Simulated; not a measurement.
# Cd3P6Cl2, r2SCAN: a self-consistent calculation at fixed positions

Program: an electronic-structure code (development build), plane waves with its own PAW datasets. The cell is a crystal's, with a point defect. It was generated, and needn't be a real material.

## Input

Lengths are in Å, energies in eV and positions fractional. Keys for the starting density, mixing and convergence are left out.

```yaml
crystal:
  lattice:
    - [3.975159, 4.415975, -0.009174]
    - [3.935649, -4.380928, 0.208311]
    - [1.21972, 0.185854, -7.324893]
  atoms:
    - { symbol: Cd, position: [0.155062, 0.850473, 0.005603] }
    - { symbol: Cd, position: [0.639244, 0.34502, 0.914545] }
    - { symbol: Cd, position: [0.356367, 0.62538, 0.415722] }
    - { symbol: P, position: [0.159358, 0.080205, 0.676337] }
    - { symbol: P, position: [0.069754, 0.159395, 0.183417] }
    - { symbol: P, position: [0.037405, 0.428312, 0.957971] }
    - { symbol: P, position: [0.459929, 0.04165, 0.458899] }
    - { symbol: P, position: [0.405154, 0.322823, 0.249869] }
    - { symbol: P, position: [0.336888, 0.414376, 0.746486] }
    - { symbol: Cl, position: [0.596358, 0.909598, 0.996161] }
    - { symbol: Cl, position: [0.90259, 0.601142, 0.490567] }
kpoints:
  mp_grid: { grid: [3, 3, 3], shift: [0.5, 0.5, 0.0] }
magnetization:
  spin_polarized: false
scf:
  occupations: { method: cold, width: 0.2272 }
  lower_state_search: "off"
hamiltonian:
  pseudopotentials: { kind: paw }
  xc: r2scan
basis:
  ecutwfc: 500
```

## Result

- Free energy: -31528.2947 eV per cell, -2866.2086 eV per atom (its zero depends on the PAW datasets)
- Energy extrapolated to zero smearing: -31528.2934 eV per cell
- Valence electrons: 104
- k-points at the start of the run: 14
- Spin: not polarised

Electrons near each atom are the smooth valence density's integral over a sphere (radii in Å: Cd 1.40, P 1.39, Cl 1.28). The spheres may overlap, only waves up to 11 Å⁻¹ are summed, and the values aren't ionic charges.

| Atom | Electrons |
|---|---|
| Cd 1 | 18.82 |
| Cd 2 | 18.87 |
| Cd 3 | 18.91 |
| P 4 | 4.39 |
| P 5 | 4.57 |
| P 6 | 4.74 |
| P 7 | 4.47 |
| P 8 | 4.79 |
| P 9 | 4.75 |
| Cl 10 | 6.24 |
| Cl 11 | 6.17 |

Long-wave Fourier components of the smooth valence density, as its integral over the cell times exp(-iG·r), in electrons:

| h k l | d, Å | Re | Im |
|---|---|---|---|
| 0 0 1 | 7.346 | 18.0 | -0.83 |
| 1 0 0 | 5.853 | -11.9 | -20.0 |
| 0 1 0 | 5.845 | -11.1 | 5.95 |
| 1 0 1 | 4.917 | -4.53 | 9.86 |
| 0 1 1 | 4.741 | 25.8 | -10.7 |
| 0 1 -1 | 4.424 | 2.94 | -8.87 |
| 1 -1 0 | 4.394 | -9.86 | -14.4 |
| 1 0 -1 | 4.300 | 17.6 | 8.35 |
| 1 1 0 | 3.918 | 31.6 | 2.59 |
| 1 -1 1 | 3.856 | 6.12 | -28.8 |
| 1 -1 -1 | 3.692 | -20.6 | -26.8 |
| 1 1 1 | 3.676 | 15.3 | -1.26 |
| 0 0 2 | 3.673 | 34.8 | 24.7 |
| 1 0 2 | 3.323 | -2.45 | -22.0 |

This state isn't known to be the ground state.
